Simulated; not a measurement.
# CuO4Ga2, r2SCAN: a self-consistent calculation at fixed positions

Program: an electronic-structure code (development build), plane waves with its own PAW datasets. The cell is a known structure type with other elements put in, then strained and with its atoms displaced. It was generated, and needn't be a real material.

## Input

Lengths are in Å, energies in eV and positions fractional. Keys for the starting density, mixing and convergence are left out.

```yaml
crystal:
  lattice:
    - [0.037057, 3.708338, 0.004552]
    - [3.691738, 0.037057, 0.035795]
    - [1.80976, 1.865749, -5.719006]
  atoms:
    - { symbol: Cu, position: [0.042765, 0.013721, 0.975633] }
    - { symbol: O, position: [0.543112, 0.020768, 0.019713] }
    - { symbol: O, position: [0.976633, 0.516661, 0.99775] }
    - { symbol: Ga, position: [0.321105, 0.339923, 0.277924] }
    - { symbol: Ga, position: [0.715603, 0.645681, 0.704859] }
    - { symbol: O, position: [0.747098, 0.235087, 0.511695] }
    - { symbol: O, position: [0.307686, 0.761422, 0.457558] }
kpoints:
  mp_grid: { grid: [5, 5, 3], shift: [0.5, 0.0, 0.0] }
magnetization:
  spin_polarized: false
scf:
  occupations: { method: gaussian, width: 0.037 }
  lower_state_search: "off"
hamiltonian:
  pseudopotentials: { kind: paw }
  xc: r2scan
basis:
  ecutwfc: 500
```

## Result

- Free energy: -16481.7785 eV per cell, -2354.5398 eV per atom (its zero depends on the PAW datasets)
- Energy extrapolated to zero smearing: -16481.7773 eV per cell
- Valence electrons: 69
- k-points at the start of the run: 38
- Spin: not polarised

Electrons near each atom are the smooth valence density's integral over a sphere (radii in Å: Cu 1.40, O 0.95, Ga 1.40). The spheres may overlap, only waves up to 11 Å⁻¹ are summed, and the values aren't ionic charges.

| Atom | Electrons |
|---|---|
| Cu 1 | 19.67 |
| O 2 | 5.70 |
| O 3 | 5.69 |
| Ga 4 | 11.73 |
| Ga 5 | 11.63 |
| O 6 | 5.58 |
| O 7 | 5.58 |

Long-wave Fourier components of the smooth valence density, as the integral over the cell of the density times exp(-iG·r), in electrons:

| h k l | d, Å | Re | Im |
|---|---|---|---|
| 0 0 1 | 5.738 | 12.0 | 0.67 |
| 0 1 0 | 3.533 | 5.14 | -1.94 |
| 1 0 0 | 3.530 | 6.90 | -1.04 |
| 1 0 1 | 3.526 | -0.52 | 1.91 |
| 0 1 1 | 3.494 | 3.32 | -0.96 |
| 0 0 2 | 2.869 | 14.6 | 3.22 |
| 0 1 -1 | 2.682 | 26.9 | -2.77 |
| 1 0 -1 | 2.665 | 31.7 | -8.06 |
| 1 0 2 | 2.660 | 27.3 | 3.19 |
| 1 1 1 | 2.642 | 12.9 | -0.61 |
| 0 1 2 | 2.631 | 25.4 | 3.60 |
| 1 -1 0 | 2.590 | 13.2 | -4.00 |
| 1 1 0 | 2.414 | 2.74 | -3.68 |
| 1 1 2 | 2.386 | 16.3 | 1.69 |

This state isn't known to be the ground state.
